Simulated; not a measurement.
# As3SbMg2Si2, a composed functional: a self-consistent calculation at fixed positions

Program: an electronic-structure code (development build), plane waves with its own PAW datasets. The cell is a crystal's, with a point defect. It was generated, and needn't be a real material.

## Input

Lengths are in Å, energies in eV and positions fractional. Keys for the starting density, mixing and convergence are left out.

```yaml
crystal:
  lattice:
    - [-0.13589, 6.069935, 0.137778]
    - [6.091491, -0.13589, 0.083616]
    - [2.904028, 2.845465, -5.31928]
  atoms:
    - { symbol: As, position: [0.389201, 0.407521, 0.709502] }
    - { symbol: Sb, position: [0.631878, 0.185538, 0.219006] }
    - { symbol: As, position: [0.911351, 0.879224, 0.734731] }
    - { symbol: As, position: [0.109782, 0.583064, 0.273031] }
    - { symbol: Mg, position: [0.495196, 0.508, 0.976894] }
    - { symbol: Mg, position: [0.235564, 0.724899, 0.500266] }
    - { symbol: Si, position: [0.023229, 0.981288, 0.982191] }
    - { symbol: Si, position: [0.727596, 0.237156, 0.508902] }
kpoints:
  mp_grid: { grid: [2, 2, 2], shift: [0, 0, 0] }
magnetization:
  spin_polarized: false
scf:
  occupations: { method: fermi_dirac }
hamiltonian:
  pseudopotentials: { kind: paw }
  xc: { exchange: pbe, correlation: pbe, exx: { coeff: 0.169 } }
basis:
  ecutwfc: 420
```

## Result

The hybrid ran on the mesh above. Its free energy and density were then corrected to a 4×4×4 mesh, by adding the change that a PBE run showed between the two meshes.

- Free energy: -26177.2450 eV per cell, -3272.1556 eV per atom (its zero depends on the PAW datasets)
- Valence electrons: 88
- k-points at the start of the run: 8
- Spin: not polarised

Electrons near each atom are the smooth valence density's integral over a sphere (radii in Å: As 1.40, Sb 1.40, Mg 1.40, Si 1.40). The spheres may overlap, only waves up to 11 Å⁻¹ are summed, and the values aren't ionic charges.

| Atom | Electrons |
|---|---|
| As 1 | 14.18 |
| Sb 2 | 13.35 |
| As 3 | 14.18 |
| As 4 | 14.14 |
| Mg 5 | 9.28 |
| Mg 6 | 9.29 |
| Si 7 | 3.04 |
| Si 8 | 3.26 |

Long-wave Fourier components of the smooth valence density, as its integral over the cell times exp(-iG·r), in electrons:

| h k l | d, Å | Re | Im |
|---|---|---|---|
| 0 0 1 | 5.424 | -4.13 | 2.11 |
| 1 0 0 | 5.398 | -2.94 | -7.28 |
| 0 1 0 | 5.374 | -15.1 | 3.57 |
| 0 1 1 | 5.243 | -7.13 | -3.16 |
| 1 0 1 | 5.190 | -6.13 | 8.45 |
| 1 -1 0 | 4.396 | 1.27 | -2.27 |
| 1 1 1 | 4.199 | -1.08 | 1.28 |
| 1 -1 -1 | 3.436 | 14.1 | -43.5 |
| 1 1 0 | 3.407 | 23.5 | 42.1 |
| 1 -1 1 | 3.394 | 13.1 | 40.9 |
| 1 1 2 | 3.240 | 18.5 | -36.8 |
| 1 0 -1 | 3.170 | -8.97 | 10.9 |
| 0 1 -1 | 3.149 | 3.20 | -10.8 |
| 0 1 2 | 3.070 | -7.82 | 4.46 |

This state isn't known to be the ground state.
